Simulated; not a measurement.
# Zr4B2S2, r2SCAN +U: a self-consistent calculation at fixed positions

Program: an electronic-structure code (development build), plane waves with its own PAW datasets. The cell is a known structure type with other elements put in, at an estimated volume. It was generated, and needn't be a real material.

## Input

Lengths are in Å, energies in eV and positions fractional. Keys for the starting density, mixing and convergence are left out.

```yaml
crystal:
  lattice:
    - [1.694064, 2.934203, 0.0]
    - [-1.694064, 2.934203, 0.0]
    - [0.0, 0.0, 12.08193]
  atoms:
    - { symbol: Zr, position: [0.33333, 0.33334, 0.099] }
    - { symbol: Zr, position: [0.66666, 0.66667, 0.599] }
    - { symbol: Zr, position: [0.33333, 0.33334, 0.401] }
    - { symbol: Zr, position: [0.66667, 0.66667, 0.901] }
    - { symbol: B, position: [0.0, 0.0, 0.0] }
    - { symbol: B, position: [0.0, 0.0, 0.5] }
    - { symbol: S, position: [0.66667, 0.66666, 0.25] }
    - { symbol: S, position: [0.33334, 0.33333, 0.75] }
kpoints:
  mp_grid: { grid: [6, 6, 2], shift: [0.0, 0.0, 0.0] }
magnetization:
  spin_polarized: false
scf:
  occupations: { method: cold, width: 0.0181 }
  lower_state_search: "off"
hamiltonian:
  pseudopotentials: { kind: paw }
  xc: r2scan
  hubbard:
    projectors: all-electron-ortho-atomic
    sites: [{ species: Zr, l: d, u_eff: 4.12 }]
basis:
  ecutwfc: 500
```

## Result

- Free energy: -18897.8148 eV per cell, -2362.2268 eV per atom (its zero depends on the PAW datasets)
- Energy extrapolated to zero smearing: -18897.8148 eV per cell
- Valence electrons: 66
- k-points at the start of the run: 14
- Spin: not polarised

Electrons near each atom are the smooth valence density's integral over a sphere (radii in Å: Zr 1.40, B 1.15, S 1.32). The spheres may overlap, only waves up to 11 Å⁻¹ are summed, and the values aren't ionic charges.

| Atom | Electrons |
|---|---|
| Zr 1 | 10.26 |
| Zr 2 | 10.26 |
| Zr 3 | 10.26 |
| Zr 4 | 10.26 |
| B 5 | 3.39 |
| B 6 | 3.39 |
| S 7 | 5.66 |
| S 8 | 5.66 |

Eigenvalues of the Hubbard occupation matrices (for one spin):

- Zr 1 4d: 0.25 0.25 0.25 0.33 0.33
- Zr 2 4d: 0.25 0.25 0.25 0.33 0.33
- Zr 3 4d: 0.25 0.25 0.25 0.33 0.33
- Zr 4 4d: 0.25 0.25 0.25 0.33 0.33

Long-wave Fourier components of the smooth valence density, as its integral over the cell times exp(-iG·r), in electrons:

| h k l | d, Å | Re | Im |
|---|---|---|---|
| 0 0 2 | 6.041 | 8.14 | 0.00 |
| 0 0 4 | 3.021 | -9.95 | 0.00 |
| 0 1 0 | 2.934 | -11.0 | 0.00 |
| 1 0 0 | 2.934 | -11.0 | 0.00 |
| 1 1 0 | 2.934 | -11.0 | 0.00 |
| 0 1 1 | 2.851 | -6.93 | 0.00 |
| 0 1 -1 | 2.851 | 6.93 | 0.00 |
| 1 0 1 | 2.851 | -6.93 | 0.00 |
| 1 0 -1 | 2.851 | 6.93 | 0.00 |
| 1 1 1 | 2.851 | 6.93 | 0.00 |
| 1 1 -1 | 2.851 | -6.93 | 0.00 |
| 0 1 2 | 2.639 | 1.39 | 0.00 |
| 0 1 -2 | 2.639 | 1.39 | 0.00 |
| 1 0 2 | 2.639 | 1.39 | 0.00 |

This state isn't known to be the ground state.
